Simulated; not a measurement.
# Er2F2O8, PBE: a self-consistent calculation at fixed positions

Program: an electronic-structure code (development build), plane waves with its own PAW datasets. The cell is a known structure type with other elements put in, then strained and with its atoms displaced. It was generated, and needn't be a real material.

## Input

Lengths are in Å, energies in eV and positions fractional. Keys for the starting density, mixing and convergence are left out.

```yaml
crystal:
  lattice:
    - [-0.02321, 4.88983, 0.028977]
    - [4.897153, -0.02321, 0.024131]
    - [2.410099, 2.40104, -5.428268]
  atoms:
    - { symbol: Er, position: [0.86301, 0.603849, 0.773161] }
    - { symbol: Er, position: [0.16045, 0.338773, 0.251592] }
    - { symbol: F, position: [0.381484, 0.102716, 0.725693] }
    - { symbol: F, position: [0.697854, 0.915251, 0.212476] }
    - { symbol: O, position: [0.681712, 0.350151, 0.619861] }
    - { symbol: O, position: [0.880534, 0.749425, 0.058149] }
    - { symbol: O, position: [0.215631, 0.052302, 0.600307] }
    - { symbol: O, position: [0.580064, 0.214036, 0.078046] }
    - { symbol: O, position: [0.291437, 0.652516, 0.429036] }
    - { symbol: O, position: [0.150285, 0.258024, 0.907733] }
    - { symbol: O, position: [0.804503, 0.977407, 0.392665] }
    - { symbol: O, position: [0.415771, 0.803274, 0.926044] }
kpoints:
  mp_grid: { grid: [4, 4, 4], shift: [0.5, 0.5, 0.5] }
magnetization:
  spin_polarized: false
scf:
  occupations: { method: fermi_dirac }
  lower_state_search: "off"
hamiltonian:
  pseudopotentials: { kind: paw }
  xc: pbe
basis:
  ecutwfc: 420
```

## Result

- Free energy: -30300.2290 eV per cell, -2525.0191 eV per atom (its zero depends on the PAW datasets)
- Energy extrapolated to zero smearing: -30299.6810 eV per cell
- Valence electrons: 106
- k-points at the start of the run: 32
- Spin: not polarised

Electrons near each atom are the smooth valence density's integral over a sphere (radii in Å: Er 1.40, F 0.96, O 0.95). The spheres may overlap, only waves up to 11 Å⁻¹ are summed, and the values aren't ionic charges.

| Atom | Electrons |
|---|---|
| Er 1 | 20.16 |
| Er 2 | 20.10 |
| F 3 | 6.76 |
| F 4 | 6.65 |
| O 5 | 5.45 |
| O 6 | 5.48 |
| O 7 | 5.66 |
| O 8 | 5.56 |
| O 9 | 5.37 |
| O 10 | 5.43 |
| O 11 | 5.53 |
| O 12 | 5.45 |

Long-wave Fourier components of the smooth valence density, as its integral over the cell times exp(-iG·r), in electrons:

| h k l | d, Å | Re | Im |
|---|---|---|---|
| 0 0 1 | 5.454 | 4.83 | 1.97 |
| 0 1 0 | 4.484 | -6.93 | -5.83 |
| 1 0 0 | 4.482 | 11.7 | -1.19 |
| 0 1 1 | 4.451 | -14.8 | -2.63 |
| 1 0 1 | 4.442 | -11.7 | 3.68 |
| 1 -1 0 | 3.477 | 5.43 | -2.78 |
| 1 1 1 | 3.443 | 6.61 | -0.91 |
| 1 0 -1 | 2.935 | 9.81 | 5.28 |
| 1 -1 -1 | 2.934 | -38.5 | 6.77 |
| 0 1 -1 | 2.933 | 8.41 | 7.53 |
| 1 1 0 | 2.932 | -32.7 | 1.00 |
| 1 -1 1 | 2.930 | 40.5 | -10.0 |
| 0 1 2 | 2.906 | 2.49 | 2.14 |
| 1 0 2 | 2.901 | -6.78 | 5.00 |

This state isn't known to be the ground state.
